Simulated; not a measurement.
# Hf2Te2Ge2, r2SCAN: a self-consistent calculation at fixed positions

Program: an electronic-structure code (development build), plane waves with its own PAW datasets. The cell matches entry 1538440 of the Crystallography Open Database, at 1.042 times its volume per atom.

## Input

Lengths are in Å, energies in eV and positions fractional. Keys for the starting density, mixing and convergence are left out.

```yaml
crystal:
  lattice:
    - [3.923383, 0.0, 0.0]
    - [0.0, 3.923383, 0.0]
    - [0.0, 0.0, 8.617249]
  atoms:
    - { symbol: Hf, position: [0.0, 0.5, 0.241] }
    - { symbol: Hf, position: [0.5, 0.0, 0.759] }
    - { symbol: Te, position: [0.0, 0.5, 0.62] }
    - { symbol: Te, position: [0.5, 0.0, 0.38] }
    - { symbol: Ge, position: [0.0, 0.0, 0.0] }
    - { symbol: Ge, position: [0.5, 0.5, 0.0] }
kpoints:
  mp_grid: { grid: [5, 5, 2], shift: [0.5, 0.5, 0.0] }
magnetization:
  spin_polarized: false
scf:
  occupations: { method: fermi_dirac }
  lower_state_search: "off"
hamiltonian:
  pseudopotentials: { kind: paw }
  xc: r2scan
basis:
  ecutwfc: 500
```

## Result

- Free energy: -54065.8227 eV per cell, -9010.9704 eV per atom (its zero depends on the PAW datasets)
- Energy extrapolated to zero smearing: -54065.7837 eV per cell
- Valence electrons: 112
- k-points at the start of the run: 12
- Spin: not polarised

Electrons near each atom are the smooth valence density's integral over a sphere (radii in Å: Hf 1.40, Te 1.40, Ge 1.40). The spheres may overlap, only waves up to 11 Å⁻¹ are summed, and the values aren't ionic charges.

| Atom | Electrons |
|---|---|
| Hf 1 | 23.85 |
| Hf 2 | 23.85 |
| Te 3 | 14.25 |
| Te 4 | 14.25 |
| Ge 5 | 13.03 |
| Ge 6 | 13.03 |

Long-wave Fourier components of the smooth valence density, as its integral over the cell times exp(-iG·r), in electrons:

| h k l | d, Å | Re | Im |
|---|---|---|---|
| 0 0 1 | 8.617 | 7.70 | 0.00 |
| 0 0 2 | 4.309 | -17.0 | 0.00 |
| 0 1 1 | 3.571 | 0.00 | 23.5 |
| 0 1 -1 | 3.571 | 0.00 | -23.5 |
| 1 0 1 | 3.571 | 0.00 | -23.5 |
| 1 0 -1 | 3.571 | 0.00 | 23.5 |
| 0 1 2 | 2.901 | 0.00 | 22.1 |
| 0 1 -2 | 2.901 | 0.00 | -22.1 |
| 1 0 2 | 2.901 | 0.00 | -22.1 |
| 1 0 -2 | 2.901 | 0.00 | 22.1 |
| 0 0 3 | 2.872 | 24.5 | 0.00 |
| 1 1 0 | 2.774 | -31.8 | 0.00 |
| 1 -1 0 | 2.774 | -31.8 | 0.00 |
| 1 1 1 | 2.641 | 28.3 | 0.00 |

This state isn't known to be the ground state.
